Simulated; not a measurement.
# Se4Au6Bi4, r2SCAN: a self-consistent calculation at fixed positions

Program: an electronic-structure code (development build), plane waves with its own PAW datasets. The cell is a known structure type with other elements put in, then strained and with its atoms displaced. It was generated, and needn't be a real material.

## Input

Lengths are in Å, energies in eV and positions fractional. Keys for the starting density, mixing and convergence are left out.

```yaml
crystal:
  lattice:
    - [5.909923, 4.300611, -0.038795]
    - [5.781268, -4.124253, 0.004763]
    - [-0.11211, -4.182032, -6.050598]
  atoms:
    - { symbol: Se, position: [0.529032, 0.738665, 0.195484] }
    - { symbol: Se, position: [0.087067, 0.664525, 0.79221] }
    - { symbol: Se, position: [0.518333, 0.261711, 0.827742] }
    - { symbol: Se, position: [0.943453, 0.291876, 0.170101] }
    - { symbol: Au, position: [0.980694, 0.022607, 0.472314] }
    - { symbol: Au, position: [0.528355, 0.519743, 0.491619] }
    - { symbol: Bi, position: [0.524024, 0.210744, 0.309186] }
    - { symbol: Bi, position: [0.515644, 0.748734, 0.708689] }
    - { symbol: Au, position: [0.23208, 0.981877, 0.195246] }
    - { symbol: Au, position: [0.759762, 0.987598, 0.787423] }
    - { symbol: Bi, position: [0.024267, 0.258549, 0.741273] }
    - { symbol: Bi, position: [0.010167, 0.729547, 0.246898] }
    - { symbol: Au, position: [0.772741, 0.695752, 0.536107] }
    - { symbol: Au, position: [0.225718, 0.29714, 0.483736] }
kpoints:
  mp_grid: { grid: [3, 3, 3], shift: [0.5, 0.0, 0.0] }
magnetization:
  spin_polarized: false
scf:
  occupations: { method: fermi_dirac }
  lower_state_search: "off"
hamiltonian:
  pseudopotentials: { kind: paw }
  xc: r2scan
basis:
  ecutwfc: 500
```

## Result

- Free energy: -150530.9516 eV per cell, -10752.2108 eV per atom (its zero depends on the PAW datasets)
- Energy extrapolated to zero smearing: -150530.8301 eV per cell
- Valence electrons: 238
- k-points at the start of the run: 14
- Spin: not polarised

Electrons near each atom are the smooth valence density's integral over a sphere (radii in Å: Se 1.40, Au 1.40, Bi 1.40). The spheres may overlap, only waves up to 11 Å⁻¹ are summed, and the values aren't ionic charges.

| Atom | Electrons |
|---|---|
| Se 1 | 15.61 |
| Se 2 | 15.25 |
| Se 3 | 15.18 |
| Se 4 | 15.36 |
| Au 5 | 18.13 |
| Au 6 | 18.38 |
| Bi 7 | 12.86 |
| Bi 8 | 12.95 |
| Au 9 | 18.22 |
| Au 10 | 18.06 |
| Bi 11 | 12.93 |
| Bi 12 | 12.93 |
| Au 13 | 18.48 |
| Au 14 | 18.12 |

Long-wave Fourier components of the smooth valence density, as its integral over the cell times exp(-iG·r), in electrons:

| h k l | d, Å | Re | Im |
|---|---|---|---|
| 0 0 1 | 6.072 | -42.3 | -0.33 |
| 1 0 0 | 6.035 | 5.33 | 7.23 |
| 1 0 -1 | 6.007 | 24.0 | -2.72 |
| 0 1 0 | 5.919 | 10.2 | 1.40 |
| 0 1 1 | 5.863 | 12.8 | -9.30 |
| 1 1 0 | 5.843 | 0.12 | -5.52 |
| 1 1 -1 | 4.221 | 36.7 | 9.73 |
| 1 -1 -1 | 4.211 | -31.7 | -2.81 |
| 1 1 1 | 4.200 | -30.5 | -4.73 |
| 1 0 1 | 3.504 | -16.6 | -5.76 |
| 1 0 -2 | 3.488 | -0.87 | 9.45 |
| 0 1 -1 | 3.487 | 12.4 | 4.90 |
| 1 -1 0 | 3.477 | 32.7 | 6.72 |
| 2 0 -1 | 3.467 | -9.16 | 8.74 |

This state isn't known to be the ground state.
